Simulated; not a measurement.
# Si2Ge2O7, a composed functional: a self-consistent calculation at fixed positions

Program: an electronic-structure code (development build), plane waves with its own PAW datasets. The cell is a known structure type with other elements put in, at an estimated volume. It was generated, and needn't be a real material.

## Input

Lengths are in Å, energies in eV and positions fractional. Keys for the starting density, mixing and convergence are left out.

```yaml
crystal:
  lattice:
    - [3.146036, 4.152275, 0.0]
    - [3.146036, -4.152275, 0.0]
    - [1.007612, 0.0, -4.545039]
  atoms:
    - { symbol: Si, position: [0.30714, 0.69286, 0.0] }
    - { symbol: Si, position: [0.69286, 0.30714, 0.0] }
    - { symbol: Ge, position: [0.23254, 0.23254, 0.59248] }
    - { symbol: Ge, position: [0.76746, 0.76746, 0.40752] }
    - { symbol: O, position: [0.0, 0.0, 0.5] }
    - { symbol: O, position: [0.4084, 0.4084, 0.2718] }
    - { symbol: O, position: [0.5916, 0.5916, 0.7282] }
    - { symbol: O, position: [0.4049, 0.0733, 0.7879] }
    - { symbol: O, position: [0.9267, 0.5951, 0.2121] }
    - { symbol: O, position: [0.5951, 0.9267, 0.2121] }
    - { symbol: O, position: [0.0733, 0.4049, 0.7879] }
kpoints:
  mp_grid: { grid: [4, 4, 4], shift: [0.0, 0.0, 0.5] }
magnetization:
  spin_polarized: false
scf:
  occupations: { method: fermi_dirac }
  lower_state_search: "off"
hamiltonian:
  pseudopotentials: { kind: paw }
  xc: { exchange: rpw86, correlation: pbe }
basis:
  ecutwfc: 420
```

## Result

- Free energy: -13955.1092 eV per cell, -1268.6463 eV per atom (its zero depends on the PAW datasets)
- Energy extrapolated to zero smearing: -13955.0730 eV per cell
- Valence electrons: 78
- k-points at the start of the run: 20
- Spin: not polarised

Electrons near each atom are the smooth valence density's integral over a sphere (radii in Å: Si 1.40, Ge 1.40, O 0.95). The spheres may overlap, only waves up to 11 Å⁻¹ are summed, and the values aren't ionic charges.

| Atom | Electrons |
|---|---|
| Si 1 | 3.59 |
| Si 2 | 3.59 |
| Ge 3 | 16.57 |
| Ge 4 | 16.57 |
| O 5 | 6.13 |
| O 6 | 5.91 |
| O 7 | 5.91 |
| O 8 | 5.87 |
| O 9 | 5.87 |
| O 10 | 5.87 |
| O 11 | 5.87 |

Long-wave Fourier components of the smooth valence density, as its integral over the cell times exp(-iG·r), in electrons:

| h k l | d, Å | Re | Im |
|---|---|---|---|
| 0 1 0 | 4.939 | -1.91 | 0.00 |
| 1 0 0 | 4.939 | -1.91 | 0.00 |
| 0 0 1 | 4.545 | -16.7 | 0.00 |
| 1 -1 0 | 4.152 | 24.6 | 0.00 |
| 0 1 1 | 3.678 | 9.09 | 0.00 |
| 1 0 1 | 3.678 | 9.09 | 0.00 |
| 0 1 -1 | 3.087 | -20.4 | 0.00 |
| 1 0 -1 | 3.087 | -20.4 | 0.00 |
| 1 1 0 | 3.071 | -26.6 | 0.00 |
| 1 -1 1 | 3.066 | -25.5 | 0.00 |
| 1 -1 -1 | 3.066 | -25.5 | 0.00 |
| 1 1 1 | 2.847 | 20.0 | 0.00 |
| 1 -2 0 | 2.524 | -0.99 | 0.00 |
| 2 -1 0 | 2.524 | -0.99 | 0.00 |

This state isn't known to be the ground state.
